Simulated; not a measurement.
# Tl3Sm3Mg3, a composed functional: a self-consistent calculation at fixed positions

Program: an electronic-structure code (development build), plane waves with its own PAW datasets. The cell is strained, with displaced atoms. It was generated, and needn't be a real material.

## Input

Lengths are in Å, energies in eV and positions fractional. Keys for the starting density, mixing and convergence are left out.

```yaml
crystal:
  lattice:
    - [3.769093, 6.496875, -0.294423]
    - [-3.712633, 6.464278, -0.133299]
    - [-0.098741, -0.151334, 4.826668]
  atoms:
    - { symbol: Tl, position: [0.317797, 0.334311, 0.509528] }
    - { symbol: Tl, position: [0.668947, 0.67579, 0.509903] }
    - { symbol: Tl, position: [0.997497, 0.988564, 0.015885] }
    - { symbol: Sm, position: [0.568583, 0.435853, 0.996366] }
    - { symbol: Sm, position: [0.43067, 0.989585, 0.996485] }
    - { symbol: Sm, position: [0.995085, 0.550403, 0.963742] }
    - { symbol: Mg, position: [0.236641, 0.757474, 0.470119] }
    - { symbol: Mg, position: [0.777119, 0.000275, 0.499041] }
    - { symbol: Mg, position: [0.009108, 0.251984, 0.474117] }
kpoints:
  mp_grid: { grid: [3, 3, 4], shift: [0.0, 0.0, 0.5] }
magnetization:
  spin_polarized: false
scf:
  occupations: { method: fermi_dirac, width: 0.0588 }
  lower_state_search: "off"
hamiltonian:
  pseudopotentials: { kind: paw }
  xc: { exchange: { pbe: 0.26, rpw86: 0.74 }, correlation: pbesol }
basis:
  ecutwfc: 420
```

## Result

- Free energy: -65257.9797 eV per cell, -7250.8866 eV per atom (its zero depends on the PAW datasets)
- Energy extrapolated to zero smearing: -65257.7847 eV per cell
- Valence electrons: 117
- k-points at the start of the run: 18
- Spin: not polarised

Electrons near each atom are the smooth valence density's integral over a sphere (radii in Å: Tl 1.40, Sm 1.40, Mg 1.40). The spheres may overlap, only waves up to 11 Å⁻¹ are summed, and the values aren't ionic charges.

| Atom | Electrons |
|---|---|
| Tl 1 | 11.54 |
| Tl 2 | 11.55 |
| Tl 3 | 11.49 |
| Sm 4 | 13.68 |
| Sm 5 | 13.69 |
| Sm 6 | 13.73 |
| Mg 7 | 8.99 |
| Mg 8 | 8.96 |
| Mg 9 | 9.04 |

Long-wave Fourier components of the smooth valence density, as its integral over the cell times exp(-iG·r), in electrons:

| h k l | d, Å | Re | Im |
|---|---|---|---|
| 1 0 0 | 6.493 | 1.30 | -0.50 |
| 1 1 0 | 6.471 | -3.08 | -2.02 |
| 0 1 0 | 6.455 | -2.09 | 0.91 |
| 0 0 1 | 4.816 | 0.94 | 0.53 |
| 1 0 -1 | 4.001 | -0.46 | 1.93 |
| 1 1 -1 | 3.987 | 3.22 | 3.28 |
| 0 1 1 | 3.867 | -0.60 | -3.60 |
| 0 1 -1 | 3.853 | 0.28 | 3.95 |
| 1 1 1 | 3.750 | -0.37 | -6.96 |
| 1 0 1 | 3.748 | -3.78 | 0.36 |
| 2 1 0 | 3.747 | 4.84 | 4.55 |
| 1 -1 0 | 3.738 | 7.05 | 0.21 |
| 1 2 0 | 3.726 | 9.22 | 1.81 |
| 2 0 0 | 3.246 | 13.0 | 0.51 |

This state isn't known to be the ground state.
